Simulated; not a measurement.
# RbHgF3, r2SCAN: a self-consistent calculation at fixed positions

Program: an electronic-structure code (development build), plane waves with its own PAW datasets. The cell is strained, with displaced atoms. It was generated, and needn't be a real material.

## Input

Lengths are in Å, energies in eV and positions fractional. Keys for the starting density, mixing and convergence are left out.

```yaml
crystal:
  lattice:
    - [4.371851, 0.083432, 0.046957]
    - [0.083432, 4.291334, -0.135687]
    - [0.046957, -0.135687, 4.728178]
  atoms:
    - { symbol: Rb, position: [0.996079, 0.007524, 0.991456] }
    - { symbol: Hg, position: [0.493579, 0.499264, 0.486794] }
    - { symbol: F, position: [0.00661, 0.481653, 0.509278] }
    - { symbol: F, position: [0.492286, 0.998797, 0.499976] }
    - { symbol: F, position: [0.501584, 0.496369, 0.001507] }
kpoints:
  mp_grid: { grid: [4, 4, 4], shift: [0.5, 0.0, 0.5] }
magnetization:
  spin_polarized: false
scf:
  occupations: { method: fermi_dirac }
  lower_state_search: "off"
hamiltonian:
  pseudopotentials: { kind: paw }
  xc: r2scan
basis:
  ecutwfc: 500
```

## Result

- Free energy: -19536.9881 eV per cell, -3907.3976 eV per atom (its zero depends on the PAW datasets)
- Energy extrapolated to zero smearing: -19536.9880 eV per cell
- Valence electrons: 50
- k-points at the start of the run: 32
- Spin: not polarised

Electrons near each atom are the smooth valence density's integral over a sphere (radii in Å: Rb 1.40, Hg 1.40, F 0.96). The spheres may overlap, only waves up to 11 Å⁻¹ are summed, and the values aren't ionic charges.

| Atom | Electrons |
|---|---|
| Rb 1 | 7.44 |
| Hg 2 | 18.55 |
| F 3 | 6.73 |
| F 4 | 6.74 |
| F 5 | 6.69 |

Long-wave Fourier components of the smooth valence density, as the integral over the cell of the density times exp(-iG·r), in electrons:

| h k l | d, Å | Re | Im |
|---|---|---|---|
| 0 0 1 | 4.721 | -16.2 | -0.67 |
| 1 0 0 | 4.369 | -16.0 | -0.98 |
| 0 1 0 | 4.283 | -15.9 | -1.18 |
| 0 1 -1 | 3.273 | 12.0 | -0.74 |
| 1 0 1 | 3.243 | 11.9 | 2.94 |
| 1 0 -1 | 3.171 | 11.7 | -0.51 |
| 1 1 0 | 3.121 | 11.7 | -0.19 |
| 0 1 1 | 3.080 | 11.4 | 1.34 |
| 1 -1 0 | 3.000 | 11.2 | 1.20 |
| 1 1 -1 | 2.638 | 7.56 | 1.24 |
| 1 -1 1 | 2.601 | 7.47 | -1.97 |
| 1 1 1 | 2.570 | 7.55 | -0.90 |
| 1 -1 -1 | 2.468 | 7.21 | 0.16 |
| 0 0 2 | 2.360 | 26.6 | 1.31 |

This state isn't known to be the ground state.
